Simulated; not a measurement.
# Li2SnCu, r2SCAN: a self-consistent calculation at fixed positions

Program: an electronic-structure code (development build), plane waves with its own PAW datasets. The cell is a slab in vacuum. It was generated, and needn't be a real material.

## Input

Lengths are in Å, energies in eV and positions fractional. Keys for the starting density, mixing and convergence are left out.

```yaml
crystal:
  lattice:
    - [4.483037, 0.0, 0.0]
    - [2.350561, 3.804396, 0.0]
    - [0.0, 0.0, 19.7014866]
  atoms:
    - { symbol: Li, position: [0.632246, 0.606182, 0.47784189] }
    - { symbol: Sn, position: [0.279898, 0.276043, 0.56856048] }
    - { symbol: Cu, position: [0.961989, 0.936665, 0.52254419] }
    - { symbol: Li, position: [0.29219, 0.289186, 0.43143952] }
kpoints:
  mp_grid: { grid: [5, 5, 1], shift: [0.5, 0.5, 0.0] }
magnetization:
  spin_polarized: false
scf:
  occupations: { method: fermi_dirac, width: 0.0382 }
  lower_state_search: "off"
hamiltonian:
  pseudopotentials: { kind: paw }
  xc: r2scan
efield:
  axis: 3
  dipole_correction: true
basis:
  ecutwfc: 500
```

## Result

- Free energy: -13078.8734 eV per cell, -3269.7183 eV per atom (its zero depends on the PAW datasets)
- Energy extrapolated to zero smearing: -13078.8691 eV per cell
- Valence electrons: 39
- k-points at the start of the run: 13
- Spin: not polarised

Electrons near each atom are the smooth valence density's integral over a sphere (radii in Å: Li 1.40, Sn 1.40, Cu 1.40). The spheres may overlap, only waves up to 11 Å⁻¹ are summed, and the values aren't ionic charges.

| Atom | Electrons |
|---|---|
| Li 1 | 2.64 |
| Sn 2 | 12.16 |
| Cu 3 | 18.37 |
| Li 4 | 2.52 |

Long-wave Fourier components of the smooth valence density, as its integral over the cell times exp(-iG·r), in electrons:

| h k l | d, Å | Re | Im |
|---|---|---|---|
| 0 0 1 | 19.701 | -36.8 | 6.84 |
| 0 0 2 | 9.851 | 30.9 | -12.4 |
| 0 0 3 | 6.567 | -22.9 | 15.7 |
| 0 0 4 | 4.925 | 14.6 | -16.6 |
| 0 0 5 | 3.940 | -7.53 | 15.5 |
| 1 1 0 | 3.911 | 2.12 | 11.9 |
| 1 1 1 | 3.836 | -5.59 | -12.7 |
| 1 1 -1 | 3.836 | -0.41 | -10.0 |
| 1 0 0 | 3.814 | 11.9 | -6.17 |
| 0 1 0 | 3.804 | 11.1 | -4.03 |
| 1 0 1 | 3.744 | -9.04 | 6.91 |
| 1 0 -1 | 3.744 | -14.7 | 3.33 |
| 0 1 1 | 3.735 | -8.62 | 4.80 |
| 0 1 -1 | 3.735 | -13.5 | 1.22 |

This state isn't known to be the ground state.
